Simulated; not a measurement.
# Pr2Pt4, PBE +U: a self-consistent calculation at fixed positions

Program: an electronic-structure code (development build), plane waves with its own PAW datasets. The cell is a slab in vacuum. It was generated, and needn't be a real material.

## Input

Lengths are in Å, energies in eV and positions fractional. Keys for the starting density, mixing and convergence are left out.

```yaml
crystal:
  lattice:
    - [7.608394, 0.0, 0.0]
    - [0.007077, 5.45336, 0.0]
    - [0.0, 0.0, 13.26214]
  atoms:
    - { symbol: Pr, position: [0.1249, 0.146349, 0.048639] }
    - { symbol: Pr, position: [0.376532, 0.625151, 0.051651] }
    - { symbol: Pt, position: [0.750548, 0.365574, 0.050406] }
    - { symbol: Pt, position: [0.504759, 0.133943, 0.150345] }
    - { symbol: Pt, position: [0.990111, 0.622601, 0.150638] }
    - { symbol: Pt, position: [0.740774, 0.879429, 0.046843] }
kpoints:
  mp_grid: { grid: [3, 4, 1], shift: [0.5, 0.5, 0.0] }
magnetization:
  spin_polarized: true
scf:
  occupations: { method: gaussian, width: 0.011 }
hamiltonian:
  pseudopotentials: { kind: paw }
  xc: pbe
  hubbard: { projectors: atomic, sites: [{ species: Pr, l: f, u_eff: 4.9 }] }
basis:
  ecutwfc: 420
```

## Result

- Free energy: -63956.8211 eV per cell, -10659.4702 eV per atom (its zero depends on the PAW datasets)
- Energy extrapolated to zero smearing: -63956.8206 eV per cell
- Valence electrons: 98
- k-points at the start of the run: 6
- Spin: collinear
- Total spin moment of the cell: about 5.7 μB

Electrons near each atom are the smooth valence density's integral over a sphere (radii in Å: Pr 1.40, Pt 1.40). The spheres may overlap, only waves up to 11 Å⁻¹ are summed, and the values aren't ionic charges. The spin moments are the program's own, from other spheres that don't overlap.

| Atom | Electrons | Spin moment, μB |
|---|---|---|
| Pr 1 | 10.33 | 2.21 |
| Pr 2 | 10.34 | 2.21 |
| Pt 3 | 16.91 | 0.02 |
| Pt 4 | 16.81 | 0.08 |
| Pt 5 | 16.77 | 0.08 |
| Pt 6 | 16.87 | -0.02 |

Long-wave Fourier components of the smooth valence density, as its integral over the cell times exp(-iG·r), in electrons:

| h k l | d, Å | Re | Im |
|---|---|---|---|
| 0 0 1 | 13.262 | 77.2 | -46.7 |
| 1 0 0 | 7.608 | -1.00 | 19.4 |
| 0 0 2 | 6.631 | 33.3 | -61.7 |
| 1 0 1 | 6.599 | 5.22 | 18.2 |
| 1 0 -1 | 6.599 | -7.03 | 17.4 |
| 0 1 0 | 5.453 | -0.87 | -2.58 |
| 0 1 1 | 5.044 | -1.59 | -1.12 |
| 0 1 -1 | 5.044 | 0.84 | -3.04 |
| 1 0 2 | 4.999 | 9.84 | 14.4 |
| 1 0 -2 | 4.999 | -11.1 | 12.9 |
| 1 1 0 | 4.435 | -12.6 | 12.1 |
| 1 -1 0 | 4.430 | -12.5 | -9.81 |
| 0 0 3 | 4.421 | 0.10 | -44.9 |
| 0 1 2 | 4.212 | -1.07 | 0.16 |

This state isn't known to be the ground state. An open f shell has many self-consistent states, and a run often ends in a higher one.
